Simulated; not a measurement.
# Bi2Sb4, a composed functional: a self-consistent calculation at fixed positions

Program: an electronic-structure code (development build), plane waves with its own PAW datasets. The cell is a known structure type with other elements put in, then strained and with its atoms displaced. It was generated, and needn't be a real material.

## Input

Lengths are in Å, energies in eV and positions fractional. Keys for the starting density, mixing and convergence are left out.

```yaml
crystal:
  lattice:
    - [6.137584, -0.004605, -0.074216]
    - [-0.005184, 7.058457, -0.095102]
    - [-0.04011, -0.045663, 3.343516]
  atoms:
    - { symbol: Bi, position: [0.014029, 0.015007, 0.002901] }
    - { symbol: Bi, position: [0.516174, 0.535086, 0.510686] }
    - { symbol: Sb, position: [0.182386, 0.324451, 0.954493] }
    - { symbol: Sb, position: [0.802009, 0.637037, 0.105776] }
    - { symbol: Sb, position: [0.698199, 0.14317, 0.433825] }
    - { symbol: Sb, position: [0.320831, 0.868017, 0.568528] }
kpoints:
  mp_grid: { grid: [3, 3, 5], shift: [0.0, 0.5, 0.0] }
magnetization:
  spin_polarized: false
scf:
  occupations: { method: fermi_dirac }
  lower_state_search: "off"
hamiltonian:
  pseudopotentials: { kind: paw }
  xc: { exchange: { b88: 0.49, rpw86: 0.51 }, correlation: lda }
basis:
  ecutwfc: 420
```

## Result

- Free energy: -51420.6576 eV per cell, -8570.1096 eV per atom (its zero depends on the PAW datasets)
- Energy extrapolated to zero smearing: -51420.6083 eV per cell
- Valence electrons: 90
- k-points at the start of the run: 23
- Spin: not polarised

Electrons near each atom are the smooth valence density's integral over a sphere (radii in Å: Bi 1.40, Sb 1.40). The spheres may overlap, only waves up to 11 Å⁻¹ are summed, and the values aren't ionic charges.

| Atom | Electrons |
|---|---|
| Bi 1 | 13.46 |
| Bi 2 | 13.40 |
| Sb 3 | 13.42 |
| Sb 4 | 13.55 |
| Sb 5 | 13.34 |
| Sb 6 | 13.44 |

Long-wave Fourier components of the smooth valence density, as its integral over the cell times exp(-iG·r), in electrons:

| h k l | d, Å | Re | Im |
|---|---|---|---|
| 0 1 0 | 7.056 | 2.86 | -0.80 |
| 1 0 0 | 6.136 | -0.20 | 1.21 |
| 1 -1 0 | 4.635 | 13.2 | 0.97 |
| 1 1 0 | 4.626 | 9.60 | -10.4 |
| 0 2 0 | 3.528 | 6.82 | -7.21 |
| 0 0 1 | 3.342 | -0.69 | -2.68 |
| 2 0 0 | 3.068 | -10.2 | -2.79 |
| 1 -2 0 | 3.061 | -33.0 | 1.42 |
| 1 2 0 | 3.056 | 31.0 | 3.41 |
| 0 1 -1 | 3.053 | -4.11 | -6.51 |
| 0 1 1 | 2.989 | -2.62 | -2.27 |
| 1 0 -1 | 2.965 | 13.3 | -1.15 |
| 1 0 1 | 2.906 | 40.6 | -4.74 |
| 2 -1 0 | 2.816 | 17.5 | -1.15 |

This state isn't known to be the ground state.
